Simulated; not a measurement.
# W4Se2CaF6Ti, PBE +U: a self-consistent calculation at fixed positions

Program: an electronic-structure code (development build), plane waves with its own PAW datasets. The cell is a stack of two films. It was generated, and needn't be a real material.

## Input

Lengths are in Å, energies in eV and positions fractional. Keys for the starting density, mixing and convergence are left out.

```yaml
crystal:
  lattice:
    - [5.317633, -0.01054, -0.004168]
    - [2.667943, -4.557391, 0.00309]
    - [-0.009853, -0.014123, 12.465146]
  atoms:
    - { symbol: W, position: [0.714556, 0.073742, 0.200769], spin: 1.0 }
    - { symbol: W, position: [0.092351, 0.36219, 0.458255], spin: -1.0 }
    - { symbol: W, position: [0.058515, 0.382985, 0.072652], spin: 1.0 }
    - { symbol: W, position: [0.433878, 0.719605, 0.324017], spin: -1.0 }
    - { symbol: Se, position: [0.382615, 0.722075, 0.134712] }
    - { symbol: Se, position: [0.732694, 0.054352, 0.392376] }
    - { symbol: Ca, position: [0.398934, 0.983179, 0.603076] }
    - { symbol: F, position: [0.901813, 0.948392, 0.936413] }
    - { symbol: F, position: [0.241877, 0.781216, 0.69741] }
    - { symbol: F, position: [0.415759, 0.442844, 0.927846] }
    - { symbol: F, position: [0.272146, 0.322673, 0.727927] }
    - { symbol: F, position: [0.810312, 0.832519, 0.730307] }
    - { symbol: F, position: [0.923862, 0.496091, 0.938591] }
    - { symbol: Ti, position: [0.097862, 0.63501, 0.830735], spin: 1.0 }
kpoints:
  mp_grid: { grid: [4, 4, 2], shift: [0.5, 0.0, 0.0] }
magnetization:
  spin_polarized: true
scf:
  occupations: { method: fermi_dirac, width: 0.1204 }
  lower_state_search: "off"
hamiltonian:
  pseudopotentials: { kind: paw }
  xc: pbe
  hubbard:
    projectors: all-electron-ortho-atomic
    sites: [{ species: Ti, l: d, u_eff: 5.22 }]
basis:
  ecutwfc: 420
```

## Result

- Free energy: -61631.6639 eV per cell, -4402.2617 eV per atom (its zero depends on the PAW datasets)
- Energy extrapolated to zero smearing: -61631.4701 eV per cell
- Valence electrons: 152
- k-points at the start of the run: 16
- Spin: collinear
- Total spin moment of the cell: about -0.2 μB

Electrons near each atom are the smooth valence density's integral over a sphere (radii in Å: W 1.40, Se 1.40, Ca 1.40, F 0.96, Ti 1.40). The spheres may overlap, only waves up to 11 Å⁻¹ are summed, and the values aren't ionic charges. The spin moments are the program's own, from other spheres that don't overlap.

| Atom | Electrons | Spin moment, μB |
|---|---|---|
| W 1 | 12.00 | -0.95 |
| W 2 | 12.01 | -2.26 |
| W 3 | 12.25 | 0.79 |
| W 4 | 12.02 | 1.14 |
| Se 5 | 14.96 | -0.04 |
| Se 6 | 14.99 | 0.03 |
| Ca 7 | 8.75 | -0.07 |
| F 8 | 6.70 | 0.00 |
| F 9 | 6.74 | -0.01 |
| F 10 | 6.71 | 0.00 |
| F 11 | 6.75 | -0.02 |
| F 12 | 6.76 | -0.02 |
| F 13 | 6.85 | 0.02 |
| Ti 14 | 11.77 | 0.54 |

Eigenvalues of the Hubbard occupation matrices (spin up; spin down):

- Ti 14 3d: 0.09 0.12 0.16 0.23 0.82; 0.06 0.08 0.11 0.15 0.21

Long-wave Fourier components of the smooth valence density, as its integral over the cell times exp(-iG·r), in electrons:

| h k l | d, Å | Re | Im |
|---|---|---|---|
| 0 0 1 | 12.465 | 8.26 | -11.0 |
| 0 0 2 | 6.233 | -5.98 | 6.86 |
| 1 1 0 | 4.600 | -4.51 | 18.6 |
| 1 0 0 | 4.584 | 3.64 | -12.3 |
| 0 1 0 | 4.552 | 0.08 | 12.7 |
| 1 1 -1 | 4.316 | 22.5 | 21.1 |
| 1 1 1 | 4.315 | -5.21 | -11.5 |
| 1 0 -1 | 4.306 | -5.41 | -20.9 |
| 1 0 1 | 4.299 | 27.5 | 15.6 |
| 0 1 1 | 4.279 | -27.3 | -1.59 |
| 0 1 -1 | 4.273 | -16.9 | 17.6 |
| 0 0 3 | 4.155 | 1.86 | -18.8 |
| 1 1 -2 | 3.701 | 10.5 | -14.4 |
| 1 1 2 | 3.701 | -37.8 | -8.97 |

This state isn't known to be the ground state.
